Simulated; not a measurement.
# TiSnNi2, LDA with spin-orbit coupling: a self-consistent calculation at fixed positions

Program: an electronic-structure code (development build), plane waves with its own PAW datasets. The cell is a known structure type with other elements put in, then strained and with its atoms displaced. It was generated, and needn't be a real material.

## Input

Lengths are in Å, energies in eV and positions fractional. Keys for the starting density, mixing and convergence are left out.

```yaml
crystal:
  lattice:
    - [-0.067307, 3.220379, 3.153787]
    - [3.056811, 0.002331, 3.084149]
    - [3.02201, 3.11594, 0.037132]
  atoms:
    - { symbol: Ti, position: [0.500554, 0.502621, 0.487423], spin: 1, spin_axis: [0.69618, 0.71782, 0.00855] }
    - { symbol: Sn, position: [0.991028, 0.016832, 0.9992] }
    - { symbol: Ni, position: [0.244834, 0.243818, 0.278607], spin: 2, spin_axis: [0.69618, 0.71782, 0.00855] }
    - { symbol: Ni, position: [0.787716, 0.68402, 0.75679], spin: 2, spin_axis: [0.69618, 0.71782, 0.00855] }
kpoints:
  mp_grid: { grid: [5, 5, 5], shift: [0.0, 0.5, 0.0] }
magnetization:
  noncollinear: true
  spin_orbit: true
scf:
  occupations: { method: fermi_dirac }
hamiltonian:
  pseudopotentials: { kind: paw_fr }
  xc: lda
basis:
  ecutwfc: 420
```

## Result

- Free energy: -19880.7168 eV per cell, -4970.1792 eV per atom (its zero depends on the PAW datasets)
- Energy extrapolated to zero smearing: -19880.6740 eV per cell
- Valence electrons: 62
- k-points at the start of the run: 125
- Spin: spinor wavefunctions, with every site's spin moment under 0.01 μB

Electrons near each atom are the smooth valence density's integral over a sphere (radii in Å: Ti 1.40, Sn 1.40, Ni 1.38). The spheres may overlap, only waves up to 11 Å⁻¹ are summed, and the values aren't ionic charges.

| Atom | Electrons |
|---|---|
| Ti 1 | 10.88 |
| Sn 2 | 12.51 |
| Ni 3 | 17.75 |
| Ni 4 | 17.80 |

Long-wave Fourier components of the smooth valence density, as the integral over the cell of the density times exp(-iG·r), in electrons:

| h k l | d, Å | Re | Im |
|---|---|---|---|
| 1 0 0 | 3.686 | 5.12 | 0.16 |
| 1 1 1 | 3.582 | 4.71 | -0.86 |
| 0 1 0 | 3.579 | -4.32 | -2.08 |
| 0 0 1 | 3.527 | -0.88 | -0.39 |
| 1 0 1 | 3.164 | -11.2 | 7.08 |
| 1 1 0 | 3.099 | -11.6 | -4.04 |
| 0 1 1 | 3.072 | -10.9 | -3.47 |
| 2 1 1 | 2.252 | 34.4 | -1.67 |
| 1 -1 0 | 2.241 | 31.9 | -5.99 |
| 1 0 -1 | 2.192 | 33.2 | 0.06 |
| 0 1 -1 | 2.178 | 32.0 | 6.24 |
| 1 2 1 | 2.171 | 31.6 | 4.43 |
| 1 1 2 | 2.169 | 32.8 | -1.65 |
| 2 0 1 | 1.937 | -3.50 | 1.51 |

This state isn't known to be the ground state.
